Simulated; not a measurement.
# PdI2Cs2Br4, RPBE: a self-consistent calculation at fixed positions

Program: an electronic-structure code (development build), plane waves with its own PAW datasets. The cell is a slab in vacuum. It was generated, and needn't be a real material.

## Input

Lengths are in Å, energies in eV and positions fractional. Keys for the starting density, mixing and convergence are left out.

```yaml
crystal:
  lattice:
    - [7.455853, 0.0, 0.0]
    - [-2.068058, -7.410238, 0.0]
    - [0.0, 0.0, 20.83042567]
  atoms:
    - { symbol: Pd, position: [0.633438, 0.612816, 0.58697998] }
    - { symbol: I, position: [0.970898, 0.954998, 0.58298577] }
    - { symbol: I, position: [0.291455, 0.27068, 0.58708755] }
    - { symbol: Cs, position: [0.124631, 0.58768, 0.42546057] }
    - { symbol: Cs, position: [0.617892, 0.110978, 0.44922788] }
    - { symbol: Br, position: [0.106741, 0.107639, 0.40805695] }
    - { symbol: Br, position: [0.457806, 0.796165, 0.58088147] }
    - { symbol: Br, position: [0.632005, 0.613833, 0.47109856] }
    - { symbol: Br, position: [0.842153, 0.402847, 0.59194305] }
kpoints:
  mp_grid: { grid: [3, 3, 1], shift: [0.0, 0.5, 0.0] }
magnetization:
  spin_polarized: false
scf:
  occupations: { method: fermi_dirac }
  lower_state_search: "off"
hamiltonian:
  pseudopotentials: { kind: paw }
  xc: rpbe
efield:
  axis: 3
  dipole_correction: true
basis:
  ecutwfc: 420
```

## Result

- Free energy: -44549.7866 eV per cell, -4949.9763 eV per atom (its zero depends on the PAW datasets)
- Energy extrapolated to zero smearing: -44549.7297 eV per cell
- Valence electrons: 98
- k-points at the start of the run: 5
- Spin: not polarised

Electrons near each atom are the smooth valence density's integral over a sphere (radii in Å: Pd 1.40, I 1.40, Cs 1.40, Br 1.40). The spheres may overlap, only waves up to 11 Å⁻¹ are summed, and the values aren't ionic charges.

| Atom | Electrons |
|---|---|
| Pd 1 | 17.38 |
| I 2 | 14.98 |
| I 3 | 14.98 |
| Cs 4 | 6.68 |
| Cs 5 | 6.69 |
| Br 6 | 6.06 |
| Br 7 | 6.30 |
| Br 8 | 6.10 |
| Br 9 | 6.04 |

Long-wave Fourier components of the smooth valence density, as its integral over the cell times exp(-iG·r), in electrons:

| h k l | d, Å | Re | Im |
|---|---|---|---|
| 0 0 1 | 20.830 | -84.5 | 21.9 |
| 0 0 2 | 10.415 | 49.5 | -35.6 |
| 0 1 0 | 7.410 | -3.19 | 1.15 |
| 1 0 0 | 7.181 | -1.65 | 4.02 |
| 0 1 1 | 6.982 | 0.93 | -4.52 |
| 0 1 -1 | 6.982 | 4.74 | 1.42 |
| 0 0 3 | 6.944 | -6.63 | 36.7 |
| 1 0 1 | 6.789 | -1.77 | -8.07 |
| 1 0 -1 | 6.789 | 6.41 | -0.43 |
| 0 1 2 | 6.038 | 1.36 | 6.77 |
| 0 1 -2 | 6.038 | -5.12 | -2.00 |
| 1 -1 0 | 6.030 | 35.3 | -1.58 |
| 1 0 2 | 5.912 | 2.37 | 10.5 |
| 1 0 -2 | 5.912 | -10.1 | -1.10 |

This state isn't known to be the ground state.
